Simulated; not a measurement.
# Te2Rh2, HSE06: a self-consistent calculation at fixed positions

Program: an electronic-structure code (development build), plane waves with its own PAW datasets. The cell is a known structure type with other elements put in, at an estimated volume. It was generated, and needn't be a real material.

## Input

Lengths are in Å, energies in eV and positions fractional. Keys for the starting density, mixing and convergence are left out.

```yaml
crystal:
  lattice:
    - [4.12777471, 0.0, 0.0]
    - [-2.06388685, 3.5747605, 0.0]
    - [0.0, 0.0, 5.66406287]
  atoms:
    - { symbol: Te, position: [0.3333, 0.6667, 0.25] }
    - { symbol: Te, position: [0.6666, 0.3333, 0.75] }
    - { symbol: Rh, position: [0.0, 0.0, 0.0], spin: 0.7 }
    - { symbol: Rh, position: [0.0, 0.0, 0.5], spin: -0.7 }
  symmetry: { detect: false, time_reversal: true }
kpoints:
  mp_grid: { grid: [3, 3, 2], shift: [0, 0, 0] }
magnetization:
  spin_polarized: true
scf:
  occupations: { method: fermi_dirac }
hamiltonian:
  pseudopotentials: { kind: paw }
  xc: hse06
basis:
  ecutwfc: 420
```

## Result

The hybrid ran on the mesh above. Its free energy and density were then corrected to a 5×5×3 mesh, by adding the change that a PBE run showed between the two meshes.

- Free energy: -26779.9805 eV per cell, -6694.9951 eV per atom (its zero depends on the PAW datasets)
- Valence electrons: 66
- k-points at the start of the run: 10
- Spin: collinear
- Total spin moment of the cell: about -0.2 μB

Electrons near each atom are the smooth valence density's integral over a sphere (radii in Å: Te 1.40, Rh 1.40). The spheres may overlap, only waves up to 11 Å⁻¹ are summed, and the values aren't ionic charges. The spin moments are the program's own, from other spheres that don't overlap.

| Atom | Electrons | Spin moment, μB |
|---|---|---|
| Te 1 | 14.10 | 0.00 |
| Te 2 | 14.10 | 0.00 |
| Rh 3 | 16.31 | -0.12 |
| Rh 4 | 16.31 | -0.12 |

Long-wave Fourier components of the smooth valence density, as its integral over the cell times exp(-iG·r), in electrons:

| h k l | d, Å | Re | Im |
|---|---|---|---|
| 0 1 0 | 3.575 | 13.7 | 0.00 |
| 1 0 0 | 3.575 | 13.7 | 0.00 |
| 1 -1 0 | 3.575 | 13.7 | 0.00 |
| 0 1 1 | 3.023 | 16.3 | 0.00 |
| 0 1 -1 | 3.023 | -16.3 | 0.00 |
| 1 0 1 | 3.023 | -16.3 | -0.01 |
| 1 0 -1 | 3.023 | 16.3 | 0.01 |
| 1 -1 1 | 3.023 | 16.3 | 0.01 |
| 1 -1 -1 | 3.023 | -16.3 | -0.01 |
| 0 0 2 | 2.832 | 2.80 | 0.00 |
| 0 1 2 | 2.220 | 22.4 | 0.00 |
| 0 1 -2 | 2.220 | 22.4 | 0.00 |
| 1 0 2 | 2.220 | 22.3 | 0.00 |
| 1 0 -2 | 2.220 | 22.3 | 0.00 |

This state isn't known to be the ground state.
